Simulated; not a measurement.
# NdBi2O4Cl, PBE: a self-consistent calculation at fixed positions

Program: an electronic-structure code (development build), plane waves with its own PAW datasets. The cell is a known structure type with other elements put in, then strained and with its atoms displaced. It was generated, and needn't be a real material.

## Input

Lengths are in Å, energies in eV and positions fractional. Keys for the starting density, mixing and convergence are left out.

```yaml
crystal:
  lattice:
    - [3.851893, -0.12174, -0.037899]
    - [-0.12174, 3.970817, 0.029871]
    - [-0.088961, 0.070116, 9.215284]
  atoms:
    - { symbol: Nd, position: [0.041648, 0.010216, 0.989071] }
    - { symbol: Bi, position: [0.484837, 0.490601, 0.723817] }
    - { symbol: Bi, position: [0.540351, 0.472745, 0.278609] }
    - { symbol: O, position: [0.467333, 0.986512, 0.840337] }
    - { symbol: O, position: [0.941911, 0.50602, 0.844097] }
    - { symbol: O, position: [0.507318, 0.019271, 0.183775] }
    - { symbol: O, position: [0.000652, 0.46479, 0.161113] }
    - { symbol: Cl, position: [0.026604, 0.016316, 0.510187] }
kpoints:
  mp_grid: { grid: [5, 5, 2], shift: [0.5, 0.0, 0.0] }
magnetization:
  spin_polarized: false
scf:
  occupations: { method: fermi_dirac }
  lower_state_search: "off"
hamiltonian:
  pseudopotentials: { kind: paw }
  xc: pbe
basis:
  ecutwfc: 420
```

## Result

- Free energy: -35476.2791 eV per cell, -4434.5349 eV per atom (its zero depends on the PAW datasets)
- Energy extrapolated to zero smearing: -35475.9719 eV per cell
- Valence electrons: 75
- k-points at the start of the run: 26
- Spin: not polarised

Electrons near each atom are the smooth valence density's integral over a sphere (radii in Å: Nd 1.40, Bi 1.40, O 0.95, Cl 1.28). The spheres may overlap, only waves up to 11 Å⁻¹ are summed, and the values aren't ionic charges.

| Atom | Electrons |
|---|---|
| Nd 1 | 11.58 |
| Bi 2 | 12.77 |
| Bi 3 | 12.90 |
| O 4 | 5.72 |
| O 5 | 5.72 |
| O 6 | 5.71 |
| O 7 | 5.69 |
| Cl 8 | 6.18 |

Long-wave Fourier components of the smooth valence density, as its integral over the cell times exp(-iG·r), in electrons:

| h k l | d, Å | Re | Im |
|---|---|---|---|
| 0 0 1 | 9.213 | 13.2 | 0.74 |
| 0 0 2 | 4.607 | -15.9 | 1.99 |
| 0 1 0 | 3.965 | -6.05 | -4.42 |
| 1 0 0 | 3.846 | -6.39 | -0.51 |
| 0 1 1 | 3.661 | 3.33 | 0.13 |
| 0 1 -1 | 3.623 | 9.13 | -0.54 |
| 1 0 -1 | 3.573 | 4.30 | -1.68 |
| 1 0 1 | 3.526 | 9.99 | -0.38 |
| 0 0 3 | 3.071 | -7.01 | 4.44 |
| 0 1 2 | 3.026 | 22.0 | 2.22 |
| 0 1 -2 | 2.984 | 24.7 | 0.68 |
| 1 0 -2 | 2.980 | 26.7 | -3.06 |
| 1 0 2 | 2.925 | 23.5 | -4.18 |
| 1 -1 0 | 2.850 | 6.43 | -5.77 |

This state isn't known to be the ground state.
